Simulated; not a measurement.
# NaCo4O8, r2SCAN: a self-consistent calculation at fixed positions

Program: an electronic-structure code (development build), plane waves with its own PAW datasets. The cell is a known structure type with other elements put in, at an estimated volume. It was generated, and needn't be a real material.

## Input

Lengths are in Å, energies in eV and positions fractional. Keys for the starting density, mixing and convergence are left out.

```yaml
crystal:
  lattice:
    - [0.0, 0.0, 2.951811]
    - [4.709064, -4.709064, 1.475905]
    - [4.709064, 4.709064, -1.475905]
  atoms:
    - { symbol: Na, position: [0.5, 0.0, 0.0] }
    - { symbol: Co, position: [0.1664, 0.18473, 0.51753] }
    - { symbol: Co, position: [0.35113, 0.48247, 0.18472] }
    - { symbol: Co, position: [0.8336, 0.81527, 0.48247] }
    - { symbol: Co, position: [0.64887, 0.51753, 0.81528] }
    - { symbol: O, position: [0.5451, 0.2951, 0.3853] }
    - { symbol: O, position: [0.8402, 0.6147, 0.2951] }
    - { symbol: O, position: [0.4549, 0.7049, 0.6147] }
    - { symbol: O, position: [0.1598, 0.3853, 0.7049] }
    - { symbol: O, position: [0.7968, 0.0516, 0.6452] }
    - { symbol: O, position: [0.8484, 0.3548, 0.0516] }
    - { symbol: O, position: [0.2032, 0.9484, 0.3548] }
    - { symbol: O, position: [0.1516, 0.6452, 0.9484] }
kpoints:
  mp_grid: { grid: [6, 3, 3], shift: [0.0, 0.5, 0.5] }
magnetization:
  spin_polarized: false
scf:
  occupations: { method: fermi_dirac }
  lower_state_search: "off"
hamiltonian:
  pseudopotentials: { kind: paw }
  xc: r2scan
basis:
  ecutwfc: 500
```

## Result

- Free energy: -26559.0927 eV per cell, -2043.0071 eV per atom (its zero depends on the PAW datasets)
- Energy extrapolated to zero smearing: -26558.9011 eV per cell
- Valence electrons: 125
- k-points at the start of the run: 28
- Spin: not polarised

Electrons near each atom are the smooth valence density's integral over a sphere (radii in Å: Na 1.40, Co 1.39, O 0.95). The spheres may overlap, only waves up to 11 Å⁻¹ are summed, and the values aren't ionic charges.

| Atom | Electrons |
|---|---|
| Na 1 | 8.10 |
| Co 2 | 18.03 |
| Co 3 | 18.03 |
| Co 4 | 18.03 |
| Co 5 | 18.03 |
| O 6 | 5.71 |
| O 7 | 5.71 |
| O 8 | 5.71 |
| O 9 | 5.71 |
| O 10 | 5.67 |
| O 11 | 5.67 |
| O 12 | 5.67 |
| O 13 | 5.67 |

Long-wave Fourier components of the smooth valence density, as its integral over the cell times exp(-iG·r), in electrons:

| h k l | d, Å | Re | Im |
|---|---|---|---|
| 0 1 0 | 6.660 | -18.4 | 0.00 |
| 0 0 1 | 6.660 | -18.4 | 0.00 |
| 0 1 1 | 4.709 | -23.5 | 0.00 |
| 0 1 -1 | 4.709 | -23.5 | 0.00 |
| 0 2 0 | 3.330 | 12.9 | 0.00 |
| 0 0 2 | 3.330 | 12.9 | 0.00 |
| 0 1 2 | 2.978 | 23.1 | 0.00 |
| 0 1 -2 | 2.978 | 40.2 | 0.00 |
| 0 2 1 | 2.978 | 40.2 | 0.00 |
| 0 2 -1 | 2.978 | 23.1 | 0.00 |
| 1 0 0 | 2.817 | -4.84 | 0.00 |
| 1 0 -1 | 2.817 | -4.84 | 0.00 |
| 1 1 0 | 2.817 | -4.84 | 0.00 |
| 1 1 -1 | 2.817 | -4.84 | 0.00 |

This state isn't known to be the ground state.
